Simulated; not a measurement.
# Si2Y2Au2Mn2As2Zn, a composed functional: a self-consistent calculation at fixed positions

Program: an electronic-structure code (development build), plane waves with its own PAW datasets. The cell is a stack of two films. It was generated, and needn't be a real material.

## Input

Lengths are in Å, energies in eV and positions fractional. Keys for the starting density, mixing and convergence are left out.

```yaml
crystal:
  lattice:
    - [4.233387, -0.025827, -0.017396]
    - [-2.094324, -3.607754, 0.005196]
    - [-0.061919, 0.014395, 15.015096]
  atoms:
    - { symbol: Si, position: [0.731551, 0.946036, 0.465997] }
    - { symbol: Si, position: [0.402385, 0.296147, 0.192406] }
    - { symbol: "Y", position: [0.060886, 0.570606, 0.061076] }
    - { symbol: "Y", position: [0.008685, 0.564016, 0.324747] }
    - { symbol: Au, position: [0.702396, 0.940605, 0.189258] }
    - { symbol: Au, position: [0.380937, 0.275316, 0.443208] }
    - { symbol: Mn, position: [0.95476, 0.884073, 0.656168] }
    - { symbol: Mn, position: [0.580885, 0.217815, 0.767279] }
    - { symbol: As, position: [0.939798, 0.865324, 0.827226] }
    - { symbol: As, position: [0.60546, 0.204887, 0.599951] }
    - { symbol: Zn, position: [0.275744, 0.50569, 0.921979] }
kpoints:
  mp_grid: { grid: [5, 5, 2], shift: [0.5, 0.0, 0.0] }
magnetization:
  spin_polarized: false
scf:
  occupations: { method: fermi_dirac }
  lower_state_search: "off"
hamiltonian:
  pseudopotentials: { kind: paw }
  xc:
    exchange: { pbe: { weight: 1.0, kappa: 0.523, mu: 0.2417 } }
    correlation: { pbe: { weight: 1.0, beta: 0.0868 } }
basis:
  ecutwfc: 420
```

## Result

- Free energy: -56102.7974 eV per cell, -5100.2543 eV per atom (its zero depends on the PAW datasets)
- Energy extrapolated to zero smearing: -56102.5870 eV per cell
- Valence electrons: 140
- k-points at the start of the run: 26
- Spin: not polarised

Electrons near each atom are the smooth valence density's integral over a sphere (radii in Å: Si 1.40, Y 1.40, Au 1.40, Mn 1.40, As 1.40, Zn 1.40). The spheres may overlap, only waves up to 11 Å⁻¹ are summed, and the values aren't ionic charges.

| Atom | Electrons |
|---|---|
| Si 1 | 3.54 |
| Si 2 | 3.69 |
| Y 3 | 8.93 |
| Y 4 | 8.86 |
| Au 5 | 18.18 |
| Au 6 | 18.16 |
| Mn 7 | 14.28 |
| Mn 8 | 14.28 |
| As 9 | 14.06 |
| As 10 | 14.21 |
| Zn 11 | 11.30 |

Long-wave Fourier components of the smooth valence density, as its integral over the cell times exp(-iG·r), in electrons:

| h k l | d, Å | Re | Im |
|---|---|---|---|
| 0 0 1 | 15.015 | -9.10 | 12.6 |
| 0 0 2 | 7.507 | -14.1 | -2.79 |
| 0 0 3 | 5.005 | -14.1 | -2.48 |
| 0 0 4 | 3.754 | -12.5 | 12.5 |
| 1 0 0 | 3.674 | -2.17 | 12.4 |
| 1 -1 0 | 3.635 | 6.02 | -12.8 |
| 0 1 0 | 3.620 | 12.0 | -9.92 |
| 1 0 -1 | 3.575 | 17.9 | -6.59 |
| 1 0 1 | 3.562 | 8.69 | -0.28 |
| 1 -1 -1 | 3.538 | -29.4 | 17.3 |
| 1 -1 1 | 3.528 | 17.4 | 30.9 |
| 0 1 -1 | 3.521 | -14.4 | 11.8 |
| 0 1 1 | 3.518 | -4.01 | 31.5 |
| 1 0 -2 | 3.311 | -30.3 | -27.6 |

This state isn't known to be the ground state.
